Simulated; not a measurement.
# Bi4Pd4S4, PBE: a self-consistent calculation at fixed positions

Program: an electronic-structure code (development build), plane waves with its own PAW datasets. The cell is a known structure type with other elements put in, then strained and with its atoms displaced. It was generated, and needn't be a real material.

## Input

Lengths are in Å, energies in eV and positions fractional. Keys for the starting density, mixing and convergence are left out.

```yaml
crystal:
  lattice:
    - [7.602276, -0.005683, 0.025324]
    - [-0.006819, 9.115055, -0.014103]
    - [0.012392, -0.005752, 3.709342]
  atoms:
    - { symbol: Bi, position: [0.151087, 0.126445, 0.249005] }
    - { symbol: Bi, position: [0.879179, 0.862849, 0.745364] }
    - { symbol: Bi, position: [0.632657, 0.35973, 0.256395] }
    - { symbol: Bi, position: [0.359224, 0.634849, 0.731316] }
    - { symbol: Pd, position: [0.481213, 0.814423, 0.240487] }
    - { symbol: Pd, position: [0.523238, 0.177132, 0.723813] }
    - { symbol: Pd, position: [0.99001, 0.679594, 0.27412] }
    - { symbol: Pd, position: [0.030996, 0.317757, 0.733903] }
    - { symbol: S, position: [0.830263, 0.035208, 0.249065] }
    - { symbol: S, position: [0.169076, 0.965144, 0.751635] }
    - { symbol: S, position: [0.327193, 0.445497, 0.293418] }
    - { symbol: S, position: [0.687314, 0.548999, 0.731482] }
kpoints:
  mp_grid: { grid: [3, 2, 5], shift: [0.5, 0.0, 0.0] }
magnetization:
  spin_polarized: false
scf:
  occupations: { method: gaussian, width: 0.0204 }
  lower_state_search: "off"
hamiltonian:
  pseudopotentials: { kind: paw }
  xc: pbe
basis:
  ecutwfc: 420
```

## Result

- Free energy: -81078.4685 eV per cell, -6756.5390 eV per atom (its zero depends on the PAW datasets)
- Energy extrapolated to zero smearing: -81078.4681 eV per cell
- Valence electrons: 156
- k-points at the start of the run: 16
- Spin: not polarised

Electrons near each atom are the smooth valence density's integral over a sphere (radii in Å: Bi 1.40, Pd 1.40, S 1.32). The spheres may overlap, only waves up to 11 Å⁻¹ are summed, and the values aren't ionic charges.

| Atom | Electrons |
|---|---|
| Bi 1 | 13.10 |
| Bi 2 | 13.12 |
| Bi 3 | 13.02 |
| Bi 4 | 12.99 |
| Pd 5 | 17.19 |
| Pd 6 | 17.22 |
| Pd 7 | 17.22 |
| Pd 8 | 17.15 |
| S 9 | 5.50 |
| S 10 | 5.71 |
| S 11 | 5.51 |
| S 12 | 5.39 |

Long-wave Fourier components of the smooth valence density, as its integral over the cell times exp(-iG·r), in electrons:

| h k l | d, Å | Re | Im |
|---|---|---|---|
| 0 1 0 | 9.115 | 0.94 | 0.39 |
| 1 0 0 | 7.602 | 0.60 | -3.59 |
| 1 -1 0 | 5.842 | 3.47 | -2.18 |
| 1 1 0 | 5.834 | 2.99 | 2.04 |
| 0 2 0 | 4.558 | -29.7 | -1.38 |
| 1 -2 0 | 3.911 | 19.0 | -1.13 |
| 1 2 0 | 3.906 | -15.6 | 1.26 |
| 2 0 0 | 3.801 | 38.6 | -3.43 |
| 0 0 1 | 3.709 | -7.85 | -0.03 |
| 2 -1 0 | 3.510 | 36.7 | -2.58 |
| 2 1 0 | 3.506 | -35.6 | 3.16 |
| 0 1 -1 | 3.439 | -13.5 | 1.53 |
| 0 1 1 | 3.432 | 19.0 | 1.40 |
| 1 0 1 | 3.342 | -0.64 | 2.36 |

This state isn't known to be the ground state.
